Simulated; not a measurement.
# Zn4Ce2, a composed functional: a self-consistent calculation at fixed positions

Program: an electronic-structure code (development build), plane waves with its own PAW datasets. The cell is a known structure type with other elements put in, then strained and with its atoms displaced. It was generated, and needn't be a real material.

## Input

Lengths are in Å, energies in eV and positions fractional. Keys for the starting density, mixing and convergence are left out.

```yaml
crystal:
  lattice:
    - [-0.023605, 3.863286, 3.804924]
    - [3.790349, 0.016899, 3.76442]
    - [3.841119, 3.873552, -0.033872]
  atoms:
    - { symbol: Zn, position: [0.614532, 0.61935, 0.611143] }
    - { symbol: Zn, position: [0.179849, 0.607975, 0.591884] }
    - { symbol: Zn, position: [0.674015, 0.617714, 0.106712] }
    - { symbol: Zn, position: [0.573162, 0.149338, 0.609813] }
    - { symbol: Ce, position: [0.984227, 0.986581, 0.992547] }
    - { symbol: Ce, position: [0.292531, 0.260673, 0.21495] }
kpoints:
  mp_grid: { grid: [4, 4, 4], shift: [0.0, 0.0, 0.0] }
magnetization:
  spin_polarized: false
scf:
  occupations: { method: fermi_dirac, width: 0.0117 }
  lower_state_search: "off"
hamiltonian:
  pseudopotentials: { kind: paw }
  xc: { exchange: { pbe: 0.31, rpw86: 0.69 }, correlation: lda }
basis:
  ecutwfc: 420
```

## Result

- Free energy: -26852.7269 eV per cell, -4475.4545 eV per atom (its zero depends on the PAW datasets)
- Energy extrapolated to zero smearing: -26852.7241 eV per cell
- Valence electrons: 72
- k-points at the start of the run: 36
- Spin: not polarised

Electrons near each atom are the smooth valence density's integral over a sphere (radii in Å: Zn 1.40, Ce 1.40). The spheres may overlap, only waves up to 11 Å⁻¹ are summed, and the values aren't ionic charges.

| Atom | Electrons |
|---|---|
| Zn 1 | 11.53 |
| Zn 2 | 11.55 |
| Zn 3 | 11.49 |
| Zn 4 | 11.56 |
| Ce 5 | 9.54 |
| Ce 6 | 9.57 |

Long-wave Fourier components of the smooth valence density, as the integral over the cell of the density times exp(-iG·r), in electrons:

| h k l | d, Å | Re | Im |
|---|---|---|---|
| 0 0 1 | 4.458 | -6.83 | 5.11 |
| 1 0 0 | 4.443 | -11.5 | 4.48 |
| 1 1 1 | 4.406 | -6.53 | -4.13 |
| 0 1 0 | 4.380 | -9.73 | 5.02 |
| 1 0 1 | 3.860 | 8.46 | 1.99 |
| 0 1 1 | 3.827 | 3.15 | 0.24 |
| 1 1 0 | 3.801 | -0.70 | 3.35 |
| 1 1 2 | 2.727 | 7.06 | 3.83 |
| 1 0 -1 | 2.724 | 8.77 | 7.62 |
| 2 1 1 | 2.711 | 5.59 | 1.68 |
| 1 -1 0 | 2.708 | 8.56 | -3.43 |
| 0 1 -1 | 2.706 | 7.50 | 0.38 |
| 1 2 1 | 2.671 | 7.17 | -2.42 |
| 1 0 2 | 2.330 | 8.59 | 15.4 |

This state isn't known to be the ground state. Spin polarisation was switched off, and a magnetic state may lie much lower.
